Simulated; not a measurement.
# CsTb, r2SCAN: a self-consistent calculation at fixed positions

Program: an electronic-structure code (development build), plane waves with its own PAW datasets. The cell is a known structure type with other elements put in, at an estimated volume. It was generated, and needn't be a real material.

## Input

Lengths are in Å, energies in eV and positions fractional. Keys for the starting density, mixing and convergence are left out.

```yaml
crystal:
  lattice:
    - [4.146723, 0.0, 0.0]
    - [0.0, 4.146723, 0.0]
    - [0.0, 0.0, 4.146723]
  atoms:
    - { symbol: Cs, position: [0.0, 0.0, 0.0] }
    - { symbol: Tb, position: [0.5, 0.5, 0.5] }
kpoints:
  mp_grid: { grid: [4, 4, 4], shift: [0.0, 0.0, 0.0] }
magnetization:
  spin_polarized: false
scf:
  occupations: { method: methfessel_paxton, width: 0.045 }
hamiltonian:
  pseudopotentials: { kind: paw }
  xc: r2scan
basis:
  ecutwfc: 500
```

## Result

- Free energy: -15634.8729 eV per cell, -7817.4365 eV per atom (its zero depends on the PAW datasets)
- Energy extrapolated to zero smearing: -15634.8731 eV per cell
- Valence electrons: 28
- k-points at the start of the run: 36 (the crystal's symmetry wasn't imposed)
- Spin: not polarised

Electrons near each atom are the smooth valence density's integral over a sphere (radii in Å: Cs 1.40, Tb 1.40). The spheres may overlap, only waves up to 11 Å⁻¹ are summed, and the values aren't ionic charges.

| Atom | Electrons |
|---|---|
| Cs 1 | 6.75 |
| Tb 2 | 16.82 |

Long-wave Fourier components of the smooth valence density, as its integral over the cell times exp(-iG·r), in electrons:

| h k l | d, Å | Re | Im |
|---|---|---|---|
| 0 0 1 | 4.147 | -9.37 | 0.00 |
| 0 1 0 | 4.147 | -9.37 | 0.00 |
| 1 0 0 | 4.147 | -9.37 | 0.00 |
| 0 1 1 | 2.932 | 14.1 | 0.00 |
| 0 1 -1 | 2.932 | 14.1 | 0.00 |
| 1 0 1 | 2.932 | 14.1 | 0.00 |
| 1 0 -1 | 2.932 | 14.1 | 0.00 |
| 1 1 0 | 2.932 | 14.1 | 0.00 |
| 1 -1 0 | 2.932 | 14.1 | 0.00 |
| 1 1 1 | 2.394 | -7.89 | 0.00 |
| 1 1 -1 | 2.394 | -7.89 | 0.00 |
| 1 -1 1 | 2.394 | -7.89 | 0.00 |
| 1 -1 -1 | 2.394 | -7.89 | 0.00 |
| 0 0 2 | 2.073 | 9.09 | 0.00 |

This state isn't known to be the ground state.
